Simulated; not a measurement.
# AgCd2, PBE0: a self-consistent calculation at fixed positions

Program: an electronic-structure code (development build), plane waves with its own PAW datasets. The cell is a crystal's, with a point defect. It was generated, and needn't be a real material.

## Input

Lengths are in Å, energies in eV and positions fractional. Keys for the starting density, mixing and convergence are left out.

```yaml
crystal:
  lattice:
    - [-0.004477, 3.407862, 3.416858]
    - [3.485004, -0.042246, 3.454627]
    - [3.452097, 3.412724, -0.009339]
  atoms:
    - { symbol: Ag, position: [0.990876, 0.99792, 0.997116] }
    - { symbol: Cd, position: [0.245605, 0.247729, 0.233347] }
    - { symbol: Cd, position: [0.749374, 0.747564, 0.750549] }
kpoints:
  mp_grid: { grid: [3, 3, 3], shift: [0, 0, 0] }
magnetization:
  spin_polarized: false
scf:
  occupations: { method: fermi_dirac }
hamiltonian:
  pseudopotentials: { kind: paw }
  xc: pbe0
basis:
  ecutwfc: 420
```

## Result

The hybrid ran on the mesh above. Its free energy and density were then corrected to a 5×5×5 mesh, by adding the change that a PBE run showed between the two meshes.

- Free energy: -24107.7657 eV per cell, -8035.9219 eV per atom (its zero depends on the PAW datasets)
- Valence electrons: 59
- k-points at the start of the run: 14
- Spin: not polarised

Electrons near each atom are the smooth valence density's integral over a sphere (radii in Å: Ag 1.40, Cd 1.40). The spheres may overlap, only waves up to 11 Å⁻¹ are summed, and the values aren't ionic charges.

| Atom | Electrons |
|---|---|
| Ag 1 | 18.02 |
| Cd 2 | 18.59 |
| Cd 3 | 18.59 |

Long-wave Fourier components of the smooth valence density, as its integral over the cell times exp(-iG·r), in electrons:

| h k l | d, Å | Re | Im |
|---|---|---|---|
| 0 1 0 | 4.024 | 14.9 | 0.20 |
| 0 0 1 | 3.974 | 16.6 | 0.35 |
| 1 0 0 | 3.966 | 15.2 | 0.86 |
| 1 1 1 | 3.959 | 12.7 | 1.15 |
| 0 1 1 | 3.470 | -15.3 | -1.48 |
| 1 1 0 | 3.440 | -15.4 | 0.08 |
| 1 0 1 | 3.431 | -15.3 | -0.89 |
| 1 2 1 | 2.453 | 33.4 | 3.27 |
| 1 -1 0 | 2.453 | 33.6 | 0.49 |
| 0 1 -1 | 2.446 | 33.5 | -0.87 |
| 1 0 -1 | 2.433 | 33.4 | -0.38 |
| 1 1 2 | 2.427 | 32.9 | 4.09 |
| 2 1 1 | 2.413 | 32.8 | 3.71 |
| 0 2 1 | 2.103 | 7.87 | 0.31 |

This state isn't known to be the ground state.
